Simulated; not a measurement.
# As4Nb5Au4, PBE: a self-consistent calculation at fixed positions

Program: an electronic-structure code (development build), plane waves with its own PAW datasets. The cell is a known structure type with other elements put in, then strained and with its atoms displaced. It was generated, and needn't be a real material.

## Input

Lengths are in Å, energies in eV and positions fractional. Keys for the starting density, mixing and convergence are left out.

```yaml
crystal:
  lattice:
    - [0.031538, -0.006502, 3.857987]
    - [5.254191, -5.236467, 1.98146]
    - [5.321078, 5.334891, -1.894464]
  atoms:
    - { symbol: As, position: [0.271853, 0.821826, 0.300044] }
    - { symbol: As, position: [0.161618, 0.687853, 0.867964] }
    - { symbol: As, position: [0.789708, 0.215831, 0.679371] }
    - { symbol: As, position: [0.889636, 0.316383, 0.184142] }
    - { symbol: Nb, position: [0.300917, 0.916412, 0.67209] }
    - { symbol: Nb, position: [0.307756, 0.273927, 0.931235] }
    - { symbol: Nb, position: [0.653437, 0.065933, 0.301188] }
    - { symbol: Nb, position: [0.687235, 0.698263, 0.091535] }
    - { symbol: Au, position: [0.13965, 0.28556, 0.502416] }
    - { symbol: Au, position: [0.393234, 0.496567, 0.253431] }
    - { symbol: Au, position: [0.864439, 0.722993, 0.468479] }
    - { symbol: Au, position: [0.569229, 0.539369, 0.705215] }
    - { symbol: Nb, position: [0.02725, 0.972991, 0.993711] }
kpoints:
  mp_grid: { grid: [5, 3, 3], shift: [0.0, 0.5, 0.5] }
magnetization:
  spin_polarized: false
scf:
  occupations: { method: fermi_dirac }
  lower_state_search: "off"
hamiltonian:
  pseudopotentials: { kind: paw }
  xc: pbe
basis:
  ecutwfc: 420
```

## Result

- Free energy: -94779.6464 eV per cell, -7290.7420 eV per atom (its zero depends on the PAW datasets)
- Energy extrapolated to zero smearing: -94779.5122 eV per cell
- Valence electrons: 201
- k-points at the start of the run: 23
- Spin: not polarised

Electrons near each atom are the smooth valence density's integral over a sphere (radii in Å: As 1.40, Nb 1.40, Au 1.40). The spheres may overlap, only waves up to 11 Å⁻¹ are summed, and the values aren't ionic charges.

| Atom | Electrons |
|---|---|
| As 1 | 14.97 |
| As 2 | 14.93 |
| As 3 | 14.73 |
| As 4 | 14.84 |
| Nb 5 | 11.35 |
| Nb 6 | 11.33 |
| Nb 7 | 11.40 |
| Nb 8 | 11.73 |
| Au 9 | 18.22 |
| Au 10 | 18.38 |
| Au 11 | 18.22 |
| Au 12 | 18.16 |
| Nb 13 | 11.62 |

Long-wave Fourier components of the smooth valence density, as its integral over the cell times exp(-iG·r), in electrons:

| h k l | d, Å | Re | Im |
|---|---|---|---|
| 0 0 1 | 7.543 | -12.3 | -8.73 |
| 0 1 0 | 7.404 | -16.4 | 5.82 |
| 0 1 1 | 5.286 | 4.51 | 4.09 |
| 0 1 -1 | 5.282 | -1.62 | 3.50 |
| 0 0 2 | 3.772 | -18.1 | -3.70 |
| 0 2 0 | 3.702 | -29.4 | 1.27 |
| 1 1 0 | 3.643 | 22.6 | -8.73 |
| 1 1 -1 | 3.628 | 8.21 | -3.21 |
| 1 0 0 | 3.619 | 5.28 | -8.05 |
| 1 0 -1 | 3.605 | -3.72 | -6.93 |
| 0 1 2 | 3.362 | -4.24 | 7.19 |
| 0 1 -2 | 3.360 | 30.3 | -5.04 |
| 0 2 1 | 3.325 | 25.8 | -5.13 |
| 0 2 -1 | 3.322 | -5.57 | -0.60 |

This state isn't known to be the ground state.
